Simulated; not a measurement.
# Na2BeAs2, r2SCAN: a self-consistent calculation at fixed positions

Program: an electronic-structure code (development build), plane waves with its own PAW datasets. The cell is a crystal's, with a point defect. It was generated, and needn't be a real material.

## Input

Lengths are in Å, energies in eV and positions fractional. Keys for the starting density, mixing and convergence are left out.

```yaml
crystal:
  lattice:
    - [3.637152, -0.039623, -0.012349]
    - [-1.85289, 3.403784, 0.039556]
    - [-0.028926, 0.09029, 8.767264]
  atoms:
    - { symbol: Na, position: [0.973126, 0.985855, 0.009417] }
    - { symbol: Na, position: [0.014266, 0.021559, 0.507492] }
    - { symbol: Be, position: [0.318481, 0.607609, 0.749553] }
    - { symbol: As, position: [0.336512, 0.631485, 0.252714] }
    - { symbol: As, position: [0.627307, 0.363135, 0.757633] }
kpoints:
  mp_grid: { grid: [6, 5, 2], shift: [0.5, 0.0, 0.0] }
magnetization:
  spin_polarized: false
scf:
  occupations: { method: fermi_dirac }
  lower_state_search: "off"
hamiltonian:
  pseudopotentials: { kind: paw }
  xc: r2scan
basis:
  ecutwfc: 500
```

## Result

- Free energy: -12799.9891 eV per cell, -2559.9978 eV per atom (its zero depends on the PAW datasets)
- Energy extrapolated to zero smearing: -12799.9674 eV per cell
- Valence electrons: 50
- k-points at the start of the run: 30
- Spin: not polarised

Electrons near each atom are the smooth valence density's integral over a sphere (radii in Å: Na 1.40, Be 1.31, As 1.40). The spheres may overlap, only waves up to 11 Å⁻¹ are summed, and the values aren't ionic charges.

| Atom | Electrons |
|---|---|
| Na 1 | 8.28 |
| Na 2 | 8.28 |
| Be 3 | 2.58 |
| As 4 | 13.69 |
| As 5 | 14.48 |

Long-wave Fourier components of the smooth valence density, as its integral over the cell times exp(-iG·r), in electrons:

| h k l | d, Å | Re | Im |
|---|---|---|---|
| 0 0 1 | 8.766 | 0.43 | 1.60 |
| 0 0 2 | 4.383 | -10.6 | -0.01 |
| 0 1 0 | 3.383 | -1.30 | -0.19 |
| 1 -1 0 | 3.232 | 9.73 | 1.03 |
| 0 1 1 | 3.178 | 15.2 | 0.60 |
| 1 0 0 | 3.175 | 0.47 | -1.42 |
| 0 1 -1 | 3.135 | -15.4 | 1.42 |
| 1 -1 -1 | 3.047 | -19.4 | -2.23 |
| 1 -1 1 | 3.017 | 19.3 | 1.37 |
| 1 0 1 | 2.989 | -15.6 | 0.03 |
| 1 0 -1 | 2.982 | 14.9 | 4.37 |
| 0 0 3 | 2.922 | -0.96 | -1.03 |
| 0 1 2 | 2.704 | 25.7 | -2.39 |
| 0 1 -2 | 2.652 | 24.5 | 1.90 |

This state isn't known to be the ground state.
